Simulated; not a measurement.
# MgGaCu, r2SCAN with spin-orbit coupling: a self-consistent calculation at fixed positions

Program: an electronic-structure code (development build), plane waves with its own PAW datasets. The cell is a known structure type with other elements put in, then strained and with its atoms displaced. It was generated, and needn't be a real material.

## Input

Lengths are in Å, energies in eV and positions fractional. Keys for the starting density, mixing and convergence are left out.

```yaml
crystal:
  lattice:
    - [0.000937, 2.974892, 2.973096]
    - [2.967221, 0.002505, 2.971528]
    - [2.971473, 2.977577, -0.001748]
  atoms:
    - { symbol: Mg, position: [0.446018, 0.520429, 0.431792] }
    - { symbol: Ga, position: [0.34412, 0.244645, 0.210971] }
    - { symbol: Cu, position: [0.959433, 0.136023, 0.896498] }
kpoints:
  mp_grid: { grid: [5, 5, 5], shift: [0.0, 0.5, 0.5] }
magnetization:
  noncollinear: true
  spin_orbit: true
scf:
  occupations: { method: fermi_dirac, width: 0.1071 }
hamiltonian:
  pseudopotentials: { kind: paw_fr }
  xc: r2scan
basis:
  ecutwfc: 500
```

## Result

- Free energy: -12341.8050 eV per cell, -4113.9350 eV per atom (its zero depends on the PAW datasets)
- Energy extrapolated to zero smearing: -12341.7808 eV per cell
- Valence electrons: 42
- k-points at the start of the run: 63
- Spin: spinor wavefunctions, with every site's spin moment under 0.01 μB

Electrons near each atom are the smooth valence density's integral over a sphere (radii in Å: Mg 1.40, Ga 1.40, Cu 1.40). The spheres may overlap, only waves up to 11 Å⁻¹ are summed, and the values aren't ionic charges.

| Atom | Electrons |
|---|---|
| Mg 1 | 9.36 |
| Ga 2 | 12.58 |
| Cu 3 | 18.77 |

Long-wave Fourier components of the smooth valence density, as its integral over the cell times exp(-iG·r), in electrons:

| h k l | d, Å | Re | Im |
|---|---|---|---|
| 0 0 1 | 3.436 | 7.80 | -3.23 |
| 1 1 1 | 3.433 | 12.5 | 5.53 |
| 1 0 0 | 3.431 | 2.38 | -6.67 |
| 0 1 0 | 3.429 | 3.01 | -20.4 |
| 1 0 1 | 2.975 | 5.45 | 19.4 |
| 1 1 0 | 2.973 | 11.2 | -1.89 |
| 0 1 1 | 2.969 | 12.2 | -3.35 |
| 1 1 2 | 2.103 | 19.0 | 12.3 |
| 0 1 -1 | 2.103 | 12.8 | -16.4 |
| 2 1 1 | 2.103 | 18.9 | 2.84 |
| 1 0 -1 | 2.102 | 21.5 | -10.3 |
| 1 2 1 | 2.100 | 20.1 | -7.61 |
| 1 -1 0 | 2.100 | 16.3 | 9.03 |
| 1 0 2 | 1.795 | -1.10 | 11.7 |

This state isn't known to be the ground state.
